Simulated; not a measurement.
# H2Se2MgC2, r2SCANh: a self-consistent calculation at fixed positions

Program: an electronic-structure code (development build), plane waves with its own PAW datasets. The cell is a known structure type with other elements put in, at an estimated volume. It was generated, and needn't be a real material.

## Input

Lengths are in Å, energies in eV and positions fractional. Keys for the starting density, mixing and convergence are left out.

```yaml
crystal:
  lattice:
    - [3.248457, 0.0, 0.0]
    - [-1.624229, 2.813252, 0.0]
    - [0.0, 0.0, 34.529428]
  atoms:
    - { symbol: H, position: [0.66667, 0.33333, 0.38533] }
    - { symbol: Se, position: [0.66667, 0.33333, 0.41826] }
    - { symbol: Mg, position: [0.0, 0.0, 0.45852] }
    - { symbol: Se, position: [0.33333, 0.66667, 0.49822] }
    - { symbol: H, position: [0.33333, 0.66667, 0.53125] }
    - { symbol: C, position: [0.33333, 0.66667, 0.61751] }
    - { symbol: C, position: [0.66667, 0.33333, 0.6175] }
kpoints:
  mp_grid: { grid: [4, 4, 1], shift: [0, 0, 0] }
magnetization:
  spin_polarized: false
scf:
  occupations: { method: fermi_dirac }
hamiltonian:
  pseudopotentials: { kind: paw }
  xc: r2scanh
basis:
  ecutwfc: 500
```

## Result

The hybrid ran on the mesh above. Its free energy and density were then corrected to a 6×6×1 mesh, by adding the change that an r2SCAN run showed between the two meshes.

- Free energy: -13405.1775 eV per cell, -1915.0254 eV per atom (its zero depends on the PAW datasets)
- Valence electrons: 52
- k-points at the start of the run: 4
- Spin: not polarised

Electrons near each atom are the smooth valence density's integral over a sphere (radii in Å: H 0.66, Se 1.40, Mg 1.40, C 1.06). The spheres may overlap, only waves up to 11 Å⁻¹ are summed, and the values aren't ionic charges.

| Atom | Electrons |
|---|---|
| H 1 | 1.16 |
| Se 2 | 15.95 |
| Mg 3 | 10.10 |
| Se 4 | 15.94 |
| H 5 | 1.13 |
| C 6 | 3.26 |
| C 7 | 3.26 |

Long-wave Fourier components of the smooth valence density, as its integral over the cell times exp(-iG·r), in electrons:

| h k l | d, Å | Re | Im |
|---|---|---|---|
| 0 0 1 | 34.529 | -47.1 | -5.65 |
| 0 0 2 | 17.265 | 34.3 | 11.5 |
| 0 0 3 | 11.510 | -18.5 | -17.0 |
| 0 0 4 | 8.632 | 5.36 | 20.5 |
| 0 0 5 | 6.906 | 1.60 | -20.3 |
| 0 0 6 | 5.755 | -1.88 | 15.5 |
| 0 0 7 | 4.933 | -2.31 | -7.35 |
| 0 0 8 | 4.316 | 7.65 | -1.55 |
| 0 0 9 | 3.837 | -11.5 | 8.07 |
| 0 0 10 | 3.453 | 12.8 | -10.1 |
| 0 0 11 | 3.139 | -12.1 | 7.44 |
| 0 0 12 | 2.877 | 10.4 | -1.82 |
| 0 1 0 | 2.813 | -6.16 | -0.01 |
| 1 0 0 | 2.813 | -6.16 | 0.01 |

This state isn't known to be the ground state.
